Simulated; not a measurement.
# PrPb3, PBE: a self-consistent calculation at fixed positions

Program: an electronic-structure code (development build), plane waves with its own PAW datasets. The cell is a known structure type with other elements put in, at an estimated volume. It was generated, and needn't be a real material.

## Input

Lengths are in Å, energies in eV and positions fractional. Keys for the starting density, mixing and convergence are left out.

```yaml
crystal:
  lattice:
    - [4.940428, 0.0, 0.0]
    - [0.0, 4.940428, 0.0]
    - [0.0, 0.0, 4.940428]
  atoms:
    - { symbol: Pr, position: [0.0, 0.0, 0.0] }
    - { symbol: Pb, position: [0.0, 0.5, 0.5] }
    - { symbol: Pb, position: [0.5, 0.0, 0.5] }
    - { symbol: Pb, position: [0.5, 0.5, 0.0] }
kpoints:
  mp_grid: { grid: [4, 4, 4], shift: [0.5, 0.5, 0.5] }
magnetization:
  spin_polarized: false
scf:
  occupations: { method: cold, width: 0.0584 }
  lower_state_search: "off"
hamiltonian:
  pseudopotentials: { kind: paw }
  xc: pbe
basis:
  ecutwfc: 420
```

## Result

- Free energy: -42654.6499 eV per cell, -10663.6625 eV per atom (its zero depends on the PAW datasets)
- Energy extrapolated to zero smearing: -42654.6491 eV per cell
- Valence electrons: 55
- k-points at the start of the run: 4
- Spin: not polarised

Electrons near each atom are the smooth valence density's integral over a sphere (radii in Å: Pr 1.40, Pb 1.40). The spheres may overlap, only waves up to 11 Å⁻¹ are summed, and the values aren't ionic charges.

| Atom | Electrons |
|---|---|
| Pr 1 | 10.39 |
| Pb 2 | 12.03 |
| Pb 3 | 12.03 |
| Pb 4 | 12.03 |

Long-wave Fourier components of the smooth valence density, as its integral over the cell times exp(-iG·r), in electrons:

| h k l | d, Å | Re | Im |
|---|---|---|---|
| 0 0 1 | 4.940 | -1.66 | 0.00 |
| 0 1 0 | 4.940 | -1.66 | 0.00 |
| 1 0 0 | 4.940 | -1.66 | 0.00 |
| 0 1 1 | 3.493 | -1.95 | 0.00 |
| 0 1 -1 | 3.493 | -1.95 | 0.00 |
| 1 0 1 | 3.493 | -1.95 | 0.00 |
| 1 0 -1 | 3.493 | -1.95 | 0.00 |
| 1 1 0 | 3.493 | -1.95 | 0.00 |
| 1 -1 0 | 3.493 | -1.95 | 0.00 |
| 1 1 1 | 2.852 | 26.3 | 0.00 |
| 1 1 -1 | 2.852 | 26.3 | 0.00 |
| 1 -1 1 | 2.852 | 26.3 | 0.00 |
| 1 -1 -1 | 2.852 | 26.3 | 0.00 |
| 0 0 2 | 2.470 | 21.8 | 0.00 |

This state isn't known to be the ground state.
